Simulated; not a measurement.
# GeAg2S4Ba, r2SCAN: a self-consistent calculation at fixed positions

Program: an electronic-structure code (development build), plane waves with its own PAW datasets. The cell is strained, with displaced atoms. It was generated, and needn't be a real material.

## Input

Lengths are in Å, energies in eV and positions fractional. Keys for the starting density, mixing and convergence are left out.

```yaml
crystal:
  lattice:
    - [-3.445826, 3.414614, 4.03158]
    - [3.488687, -3.366523, 4.027125]
    - [3.393339, 3.314036, -3.990621]
  atoms:
    - { symbol: Ge, position: [0.496002, 0.49347, 0.99441] }
    - { symbol: Ag, position: [0.749105, 0.245614, 0.498157] }
    - { symbol: Ag, position: [0.249665, 0.749565, 0.493893] }
    - { symbol: S, position: [0.535428, 0.537146, 0.378354] }
    - { symbol: S, position: [0.465957, 0.845195, 0.004971] }
    - { symbol: S, position: [0.152791, 0.1497, 0.619053] }
    - { symbol: S, position: [0.848345, 0.471898, 0.996089] }
    - { symbol: Ba, position: [0.004095, 0.008701, 0.00259] }
kpoints:
  mp_grid: { grid: [4, 4, 4], shift: [0.0, 0.0, 0.5] }
magnetization:
  spin_polarized: false
scf:
  occupations: { method: fermi_dirac }
  lower_state_search: "off"
hamiltonian:
  pseudopotentials: { kind: paw }
  xc: r2scan
basis:
  ecutwfc: 500
```

## Result

- Free energy: -29105.9165 eV per cell, -3638.2396 eV per atom (its zero depends on the PAW datasets)
- Energy extrapolated to zero smearing: -29105.9165 eV per cell
- Valence electrons: 86
- k-points at the start of the run: 32
- Spin: not polarised

Electrons near each atom are the smooth valence density's integral over a sphere (radii in Å: Ge 1.40, Ag 1.40, S 1.32, Ba 1.40). The spheres may overlap, only waves up to 11 Å⁻¹ are summed, and the values aren't ionic charges.

| Atom | Electrons |
|---|---|
| Ge 1 | 13.38 |
| Ag 2 | 18.02 |
| Ag 3 | 18.01 |
| S 4 | 5.45 |
| S 5 | 5.41 |
| S 6 | 5.44 |
| S 7 | 5.42 |
| Ba 8 | 7.32 |

Long-wave Fourier components of the smooth valence density, as the integral over the cell of the density times exp(-iG·r), in electrons:

| h k l | d, Å | Re | Im |
|---|---|---|---|
| 0 1 0 | 5.261 | -8.69 | -0.49 |
| 1 0 -1 | 5.205 | -8.56 | -0.27 |
| 1 0 0 | 5.196 | -9.13 | -0.45 |
| 0 1 -1 | 5.134 | -10.3 | -0.11 |
| 1 -1 0 | 4.848 | -11.7 | 0.26 |
| 0 0 1 | 4.774 | -11.7 | -0.57 |
| 1 1 -1 | 4.029 | -19.6 | 0.26 |
| 1 -1 -1 | 3.441 | 32.5 | -1.31 |
| 1 -1 1 | 3.364 | 32.6 | 0.57 |
| 1 1 0 | 3.104 | 38.6 | -8.19 |
| 2 0 -1 | 3.100 | 38.8 | 8.70 |
| 0 2 -1 | 3.097 | 38.5 | 8.92 |
| 1 1 -2 | 3.055 | 38.0 | -9.58 |
| 1 -2 0 | 2.883 | -5.23 | 6.13 |

This state isn't known to be the ground state.
